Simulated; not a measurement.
# NPbCa3, HSE06: a self-consistent calculation at fixed positions

Program: an electronic-structure code (development build), plane waves with its own PAW datasets. The cell is a known structure type with other elements put in, then strained and with its atoms displaced. It was generated, and needn't be a real material.

## Input

Lengths are in Å, energies in eV and positions fractional. Keys for the starting density, mixing and convergence are left out.

```yaml
crystal:
  lattice:
    - [4.826545, 0.031011, 0.032154]
    - [0.031011, 4.913996, 0.000112]
    - [0.032154, 0.000112, 4.891257]
  atoms:
    - { symbol: "N", position: [0.532897, 0.510669, 0.503941] }
    - { symbol: Pb, position: [0.979943, 0.019256, 0.981579] }
    - { symbol: Ca, position: [0.979055, 0.478753, 0.534515] }
    - { symbol: Ca, position: [0.478894, 0.994766, 0.477149] }
    - { symbol: Ca, position: [0.48277, 0.478351, 0.051692] }
kpoints:
  mp_grid: { grid: [2, 2, 2], shift: [0, 0, 0] }
magnetization:
  spin_polarized: false
scf:
  occupations: { method: fermi_dirac }
hamiltonian:
  pseudopotentials: { kind: paw }
  xc: hse06
basis:
  ecutwfc: 420
```

## Result

The hybrid ran on the mesh above. Its free energy and density were then corrected to a 4×4×4 mesh, by adding the change that a PBE run showed between the two meshes.

- Free energy: -17750.0207 eV per cell, -3550.0041 eV per atom (its zero depends on the PAW datasets)
- Valence electrons: 49
- k-points at the start of the run: 8
- Spin: not polarised

Electrons near each atom are the smooth valence density's integral over a sphere (radii in Å: N 1.02, Pb 1.40, Ca 1.40). The spheres may overlap, only waves up to 11 Å⁻¹ are summed, and the values aren't ionic charges.

| Atom | Electrons |
|---|---|
| N 1 | 4.80 |
| Pb 2 | 12.17 |
| Ca 3 | 8.63 |
| Ca 4 | 8.51 |
| Ca 5 | 8.57 |

Long-wave Fourier components of the smooth valence density, as its integral over the cell times exp(-iG·r), in electrons:

| h k l | d, Å | Re | Im |
|---|---|---|---|
| 0 1 0 | 4.914 | -1.33 | -2.81 |
| 0 0 1 | 4.891 | -1.60 | -0.52 |
| 1 0 0 | 4.826 | -1.30 | 1.51 |
| 0 1 -1 | 3.467 | 6.50 | -2.15 |
| 0 1 1 | 3.466 | 6.60 | -0.86 |
| 1 1 0 | 3.465 | 6.38 | -2.22 |
| 1 0 1 | 3.458 | 5.96 | 4.71 |
| 1 -1 0 | 3.421 | 6.06 | 0.75 |
| 1 0 -1 | 3.413 | 7.16 | -5.42 |
| 1 1 1 | 2.840 | 19.5 | 3.29 |
| 1 -1 1 | 2.816 | 18.5 | 1.30 |
| 1 1 -1 | 2.815 | 18.1 | 5.51 |
| 1 -1 -1 | 2.791 | 19.0 | 3.73 |
| 0 2 0 | 2.457 | 22.1 | 1.01 |

This state isn't known to be the ground state.
